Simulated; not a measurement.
# TiFeO2, r2SCAN: a self-consistent calculation at fixed positions

Program: an electronic-structure code (development build), plane waves with its own PAW datasets. The cell is a known structure type with other elements put in, at an estimated volume. It was generated, and needn't be a real material.

## Input

Lengths are in Å, energies in eV and positions fractional. Keys for the starting density, mixing and convergence are left out.

```yaml
crystal:
  lattice:
    - [0.69032236, -2.79993075, 0.0]
    - [0.69032236, -1.31486279, -2.47199476]
    - [5.33307991, 2.79993075, 0.0]
  atoms:
    - { symbol: Ti, position: [0.0, 0.0, 0.0] }
    - { symbol: Fe, position: [0.0, 0.5, 0.5] }
    - { symbol: O, position: [0.222, 0.889, 0.333] }
    - { symbol: O, position: [0.778, 0.111, 0.667] }
kpoints:
  mp_grid: { grid: [7, 7, 3], shift: [0.0, 0.0, 0.5] }
magnetization:
  spin_polarized: false
scf:
  occupations: { method: fermi_dirac }
  lower_state_search: "off"
hamiltonian:
  pseudopotentials: { kind: paw }
  xc: r2scan
basis:
  ecutwfc: 500
```

## Result

- Free energy: -8127.7859 eV per cell, -2031.9465 eV per atom (its zero depends on the PAW datasets)
- Energy extrapolated to zero smearing: -8127.7164 eV per cell
- Valence electrons: 40
- k-points at the start of the run: 44
- Spin: not polarised

Electrons near each atom are the smooth valence density's integral over a sphere (radii in Å: Ti 1.40, Fe 1.40, O 0.95). The spheres may overlap, only waves up to 11 Å⁻¹ are summed, and the values aren't ionic charges.

| Atom | Electrons |
|---|---|
| Ti 1 | 11.35 |
| Fe 2 | 16.94 |
| O 3 | 5.84 |
| O 4 | 5.84 |

Long-wave Fourier components of the smooth valence density, as its integral over the cell times exp(-iG·r), in electrons:

| h k l | d, Å | Re | Im |
|---|---|---|---|
| 0 0 1 | 5.789 | -9.71 | 0.00 |
| 0 0 2 | 2.894 | 13.9 | 0.00 |
| 0 1 0 | 2.472 | 1.92 | 0.00 |
| 1 0 -1 | 2.472 | 1.92 | 0.00 |
| 1 1 0 | 2.472 | 1.92 | 0.00 |
| 0 1 1 | 2.400 | 17.1 | 0.00 |
| 1 1 -1 | 2.400 | 17.1 | 0.00 |
| 1 0 0 | 2.400 | 17.1 | 0.00 |
| 0 1 -1 | 2.165 | 8.07 | 0.00 |
| 1 0 -2 | 2.165 | 8.07 | 0.00 |
| 1 1 1 | 2.165 | 8.07 | 0.00 |
| 0 1 2 | 2.028 | -9.48 | 0.00 |
| 1 1 -2 | 2.028 | -9.48 | 0.00 |
| 1 0 1 | 2.028 | -9.48 | 0.00 |

This state isn't known to be the ground state.
